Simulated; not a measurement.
# Ga4Cl4Te4, PBE: a self-consistent calculation at fixed positions

Program: an electronic-structure code (development build), plane waves with its own PAW datasets. The cell is strained, with displaced atoms. It was generated, and needn't be a real material.

## Input

Lengths are in Å, energies in eV and positions fractional. Keys for the starting density, mixing and convergence are left out.

```yaml
crystal:
  lattice:
    - [6.043314, 0.006307, 0.104987]
    - [0.01559, 14.758431, 0.118506]
    - [0.073232, 0.03344, 4.140744]
  atoms:
    - { symbol: Ga, position: [0.002067, 0.319833, 0.983287] }
    - { symbol: Ga, position: [0.984807, 0.688785, 0.003191] }
    - { symbol: Ga, position: [0.523477, 0.183069, 0.468002] }
    - { symbol: Ga, position: [0.478304, 0.82315, 0.491724] }
    - { symbol: Cl, position: [0.265532, 0.428813, 0.995061] }
    - { symbol: Cl, position: [0.744103, 0.569092, 0.991132] }
    - { symbol: Cl, position: [0.769494, 0.06791, 0.484805] }
    - { symbol: Cl, position: [0.234432, 0.925523, 0.48713] }
    - { symbol: Te, position: [0.230228, 0.149106, 0.018948] }
    - { symbol: Te, position: [0.753913, 0.837852, 0.038536] }
    - { symbol: Te, position: [0.72948, 0.347443, 0.505467] }
    - { symbol: Te, position: [0.25934, 0.651009, 0.505335] }
kpoints:
  mp_grid: { grid: [3, 2, 4], shift: [0.0, 0.0, 0.0] }
magnetization:
  spin_polarized: false
scf:
  occupations: { method: fermi_dirac }
  lower_state_search: "off"
hamiltonian:
  pseudopotentials: { kind: paw }
  xc: pbe
basis:
  ecutwfc: 420
```

## Result

- Free energy: -47377.7301 eV per cell, -3948.1442 eV per atom (its zero depends on the PAW datasets)
- Energy extrapolated to zero smearing: -47377.7300 eV per cell
- Valence electrons: 144
- k-points at the start of the run: 14
- Spin: not polarised

Electrons near each atom are the smooth valence density's integral over a sphere (radii in Å: Ga 1.40, Cl 1.28, Te 1.40). The spheres may overlap, only waves up to 11 Å⁻¹ are summed, and the values aren't ionic charges.

| Atom | Electrons |
|---|---|
| Ga 1 | 11.95 |
| Ga 2 | 12.01 |
| Ga 3 | 11.94 |
| Ga 4 | 12.19 |
| Cl 5 | 6.18 |
| Cl 6 | 6.18 |
| Cl 7 | 6.19 |
| Cl 8 | 6.26 |
| Te 9 | 14.02 |
| Te 10 | 14.18 |
| Te 11 | 14.09 |
| Te 12 | 14.05 |

Long-wave Fourier components of the smooth valence density, as its integral over the cell times exp(-iG·r), in electrons:

| h k l | d, Å | Re | Im |
|---|---|---|---|
| 0 1 0 | 14.757 | -0.04 | 0.86 |
| 0 2 0 | 7.378 | -35.8 | 0.84 |
| 1 0 0 | 6.040 | 0.16 | 1.10 |
| 1 1 0 | 5.594 | -12.8 | -0.78 |
| 1 -1 0 | 5.587 | -15.6 | -1.18 |
| 0 3 0 | 4.919 | -1.06 | -3.04 |
| 1 2 0 | 4.678 | -27.3 | -4.46 |
| 1 -2 0 | 4.670 | 26.2 | -0.36 |
| 0 0 1 | 4.138 | -0.18 | -5.59 |
| 0 1 1 | 4.002 | -6.99 | -4.87 |
| 0 1 -1 | 3.968 | -8.90 | 5.67 |
| 1 3 0 | 3.817 | 36.1 | -2.21 |
| 1 -3 0 | 3.811 | 33.7 | 3.11 |
| 0 4 0 | 3.689 | -41.4 | -2.66 |

This state isn't known to be the ground state.
